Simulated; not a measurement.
# Zn4La4Be2Li2P2, r2SCAN: a self-consistent calculation at fixed positions

Program: an electronic-structure code (development build), plane waves with its own PAW datasets. The cell is a stack of two films. It was generated, and needn't be a real material.

## Input

Lengths are in Å, energies in eV and positions fractional. Keys for the starting density, mixing and convergence are left out.

```yaml
crystal:
  lattice:
    - [3.782456, -0.058331, 0.191202]
    - [0.058331, -3.679202, 0.058602]
    - [1.122233, -0.343956, 21.102574]
  atoms:
    - { symbol: Zn, position: [0.352371, 0.022721, 0.141009] }
    - { symbol: Zn, position: [0.355101, 0.987015, 0.323064] }
    - { symbol: Zn, position: [0.432705, 0.024511, 0.5029] }
    - { symbol: Zn, position: [0.380794, 0.038141, 0.672188] }
    - { symbol: La, position: [0.865659, 0.58898, 0.045419] }
    - { symbol: La, position: [0.847032, 0.521978, 0.222538] }
    - { symbol: La, position: [0.875599, 0.539895, 0.404662] }
    - { symbol: La, position: [0.885936, 0.550359, 0.587267] }
    - { symbol: Be, position: [0.937167, 0.908916, 0.850664] }
    - { symbol: Be, position: [0.423248, 0.377356, 0.850998] }
    - { symbol: Li, position: [0.924348, 0.379603, 0.765841] }
    - { symbol: Li, position: [0.420364, 0.917822, 0.953643] }
    - { symbol: P, position: [0.909027, 0.413696, 0.919971] }
    - { symbol: P, position: [0.429114, 0.893008, 0.803885] }
kpoints:
  mp_grid: { grid: [5, 5, 1], shift: [0.5, 0.5, 0.5] }
magnetization:
  spin_polarized: false
scf:
  occupations: { method: fermi_dirac }
  lower_state_search: "off"
hamiltonian:
  pseudopotentials: { kind: paw }
  xc: r2scan
basis:
  ecutwfc: 500
```

## Result

- Free energy: -40480.4143 eV per cell, -2891.4582 eV per atom (its zero depends on the PAW datasets)
- Energy extrapolated to zero smearing: -40480.2583 eV per cell
- Valence electrons: 112
- k-points at the start of the run: 13
- Spin: not polarised

Electrons near each atom are the smooth valence density's integral over a sphere (radii in Å: Zn 1.40, La 1.40, Be 1.31, Li 1.40, P 1.39). The spheres may overlap, only waves up to 11 Å⁻¹ are summed, and the values aren't ionic charges.

| Atom | Electrons |
|---|---|
| Zn 1 | 11.25 |
| Zn 2 | 11.24 |
| Zn 3 | 11.22 |
| Zn 4 | 11.11 |
| La 5 | 8.28 |
| La 6 | 8.22 |
| La 7 | 8.25 |
| La 8 | 8.24 |
| Be 9 | 2.22 |
| Be 10 | 2.25 |
| Li 11 | 2.68 |
| Li 12 | 2.78 |
| P 13 | 4.71 |
| P 14 | 4.93 |

Long-wave Fourier components of the smooth valence density, as its integral over the cell times exp(-iG·r), in electrons:

| h k l | d, Å | Re | Im |
|---|---|---|---|
| 0 0 1 | 21.012 | -9.77 | -9.31 |
| 0 0 2 | 10.506 | 0.35 | -8.23 |
| 0 0 3 | 7.004 | -0.23 | 0.12 |
| 0 0 4 | 5.253 | -6.74 | -0.58 |
| 0 0 5 | 4.202 | -7.08 | 4.07 |
| 1 0 1 | 3.775 | 6.62 | 3.11 |
| 1 0 0 | 3.766 | -12.4 | -9.17 |
| 0 1 0 | 3.677 | 17.2 | 2.06 |
| 1 0 2 | 3.667 | -0.81 | 11.5 |
| 1 0 -1 | 3.642 | 9.02 | 4.33 |
| 0 1 1 | 3.640 | -4.75 | 0.95 |
| 0 1 -1 | 3.603 | -11.5 | 2.51 |
| 0 1 2 | 3.503 | -7.82 | -2.78 |
| 0 0 6 | 3.502 | 17.1 | 1.89 |

This state isn't known to be the ground state.
